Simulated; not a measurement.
# Ba5Cd2As4O2, PBE: a self-consistent calculation at fixed positions

Program: an electronic-structure code (development build), plane waves with its own PAW datasets. The cell is a known structure type with other elements put in, then strained and with its atoms displaced. It was generated, and needn't be a real material.

## Input

Lengths are in Å, energies in eV and positions fractional. Keys for the starting density, mixing and convergence are left out.

```yaml
crystal:
  lattice:
    - [-0.084889, 4.932175, -0.016125]
    - [8.748837, -2.614638, 0.061912]
    - [-0.447202, 2.501536, -8.886678]
  atoms:
    - { symbol: Ba, position: [0.033907, 0.344321, 0.303636] }
    - { symbol: Ba, position: [0.959651, 0.643966, 0.704422] }
    - { symbol: Ba, position: [0.29861, 0.937197, 0.354758] }
    - { symbol: Ba, position: [0.688787, 0.044948, 0.648941] }
    - { symbol: Ba, position: [0.994585, 0.000429, 0.003358] }
    - { symbol: Cd, position: [0.263375, 0.411916, 0.872855] }
    - { symbol: Cd, position: [0.740729, 0.602499, 0.127574] }
    - { symbol: As, position: [0.376302, 0.718764, 0.00387] }
    - { symbol: As, position: [0.613461, 0.264404, 0.02249] }
    - { symbol: As, position: [0.369569, 0.346291, 0.569257] }
    - { symbol: As, position: [0.574753, 0.649142, 0.43591] }
    - { symbol: O, position: [0.132456, 0.956496, 0.681289] }
    - { symbol: O, position: [0.871117, 0.04691, 0.309097] }
kpoints:
  mp_grid: { grid: [4, 2, 2], shift: [0.0, 0.5, 0.5] }
magnetization:
  spin_polarized: false
scf:
  occupations: { method: methfessel_paxton, width: 0.0639 }
  lower_state_search: "off"
hamiltonian:
  pseudopotentials: { kind: paw }
  xc: pbe
basis:
  ecutwfc: 420
```

## Result

- Free energy: -66828.3494 eV per cell, -5140.6423 eV per atom (its zero depends on the PAW datasets)
- Energy extrapolated to zero smearing: -66828.3494 eV per cell
- Valence electrons: 162
- k-points at the start of the run: 8
- Spin: not polarised

Electrons near each atom are the smooth valence density's integral over a sphere (radii in Å: Ba 1.40, Cd 1.40, As 1.40, O 0.95). The spheres may overlap, only waves up to 11 Å⁻¹ are summed, and the values aren't ionic charges.

| Atom | Electrons |
|---|---|
| Ba 1 | 7.37 |
| Ba 2 | 7.35 |
| Ba 3 | 7.37 |
| Ba 4 | 7.38 |
| Ba 5 | 7.37 |
| Cd 6 | 18.64 |
| Cd 7 | 18.65 |
| As 8 | 13.94 |
| As 9 | 13.90 |
| As 10 | 13.87 |
| As 11 | 13.88 |
| O 12 | 5.56 |
| O 13 | 5.56 |

Long-wave Fourier components of the smooth valence density, as its integral over the cell times exp(-iG·r), in electrons:

| h k l | d, Å | Re | Im |
|---|---|---|---|
| 0 0 1 | 8.876 | 17.1 | -2.06 |
| 0 1 0 | 8.691 | -25.9 | 1.31 |
| 0 1 -1 | 6.376 | -24.3 | 1.58 |
| 0 1 1 | 6.056 | -1.30 | -0.26 |
| 1 -1 1 | 4.644 | -15.9 | -1.35 |
| 1 -1 0 | 4.597 | 28.6 | 5.22 |
| 1 0 0 | 4.553 | -19.3 | -3.82 |
| 1 0 1 | 4.536 | 26.3 | 4.39 |
| 0 0 2 | 4.438 | 25.4 | -4.74 |
| 0 2 0 | 4.346 | 0.47 | -3.27 |
| 0 1 -2 | 4.038 | -15.7 | 1.79 |
| 0 2 -1 | 3.985 | 11.0 | -8.26 |
| 0 1 2 | 3.872 | -7.10 | -0.56 |
| 0 2 1 | 3.826 | -30.2 | 0.94 |

This state isn't known to be the ground state.
